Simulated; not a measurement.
# O6CoReNb2, a composed functional: a self-consistent calculation at fixed positions

Program: an electronic-structure code (development build), plane waves with its own PAW datasets. The cell is a known structure type with other elements put in, at an estimated volume. It was generated, and needn't be a real material.

## Input

Lengths are in Å, energies in eV and positions fractional. Keys for the starting density, mixing and convergence are left out.

```yaml
crystal:
  lattice:
    - [0.0, 5.166048, 0.0]
    - [5.166048, 0.0, 0.0]
    - [2.583024, 2.583024, -3.692038]
  atoms:
    - { symbol: O, position: [0.2282, 0.2897, 0.0] }
    - { symbol: O, position: [0.2897, 0.7718, 0.0] }
    - { symbol: O, position: [0.7718, 0.7103, 0.0] }
    - { symbol: O, position: [0.7103, 0.2282, 0.0] }
    - { symbol: Co, position: [0.0, 0.0, 0.0] }
    - { symbol: Re, position: [0.5, 0.5, 0.0] }
    - { symbol: Nb, position: [0.75, 0.25, 0.5] }
    - { symbol: Nb, position: [0.25, 0.75, 0.5] }
    - { symbol: O, position: [0.2575, 0.2575, 0.485] }
    - { symbol: O, position: [0.7425, 0.7425, 0.515] }
kpoints:
  mp_grid: { grid: [4, 4, 5], shift: [0.5, 0.5, 0.5] }
magnetization:
  spin_polarized: false
scf:
  occupations: { method: fermi_dirac }
  lower_state_search: "off"
hamiltonian:
  pseudopotentials: { kind: paw }
  xc: { exchange: rpbe, correlation: pbe }
basis:
  ecutwfc: 420
```

## Result

- Free energy: -28534.1163 eV per cell, -2853.4116 eV per atom (its zero depends on the PAW datasets)
- Energy extrapolated to zero smearing: -28533.9143 eV per cell
- Valence electrons: 94
- k-points at the start of the run: 40
- Spin: not polarised

Electrons near each atom are the smooth valence density's integral over a sphere (radii in Å: O 0.95, Co 1.39, Re 1.40, Nb 1.40). The spheres may overlap, only waves up to 11 Å⁻¹ are summed, and the values aren't ionic charges.

| Atom | Electrons |
|---|---|
| O 1 | 5.90 |
| O 2 | 5.90 |
| O 3 | 5.90 |
| O 4 | 5.90 |
| Co 5 | 18.04 |
| Re 6 | 16.78 |
| Nb 7 | 11.05 |
| Nb 8 | 11.05 |
| O 9 | 5.88 |
| O 10 | 5.88 |

Long-wave Fourier components of the smooth valence density, as its integral over the cell times exp(-iG·r), in electrons:

| h k l | d, Å | Re | Im |
|---|---|---|---|
| 0 1 0 | 4.233 | 2.04 | 0.00 |
| 0 1 1 | 4.233 | 2.04 | 0.00 |
| 1 0 0 | 4.233 | 2.04 | 0.00 |
| 1 0 1 | 4.233 | 2.04 | 0.00 |
| 0 0 1 | 3.692 | 17.0 | 0.00 |
| 1 1 1 | 3.653 | 16.3 | 0.00 |
| 1 -1 0 | 3.653 | 16.3 | 0.00 |
| 1 1 0 | 2.597 | 21.4 | 0.00 |
| 1 1 2 | 2.597 | 21.4 | 0.00 |
| 1 -1 1 | 2.597 | 21.4 | 0.00 |
| 1 -1 -1 | 2.597 | 21.4 | 0.00 |
| 0 2 1 | 2.583 | 22.9 | 0.00 |
| 2 0 1 | 2.583 | 22.9 | 0.00 |
| 0 1 2 | 2.222 | 5.12 | 0.00 |

This state isn't known to be the ground state.
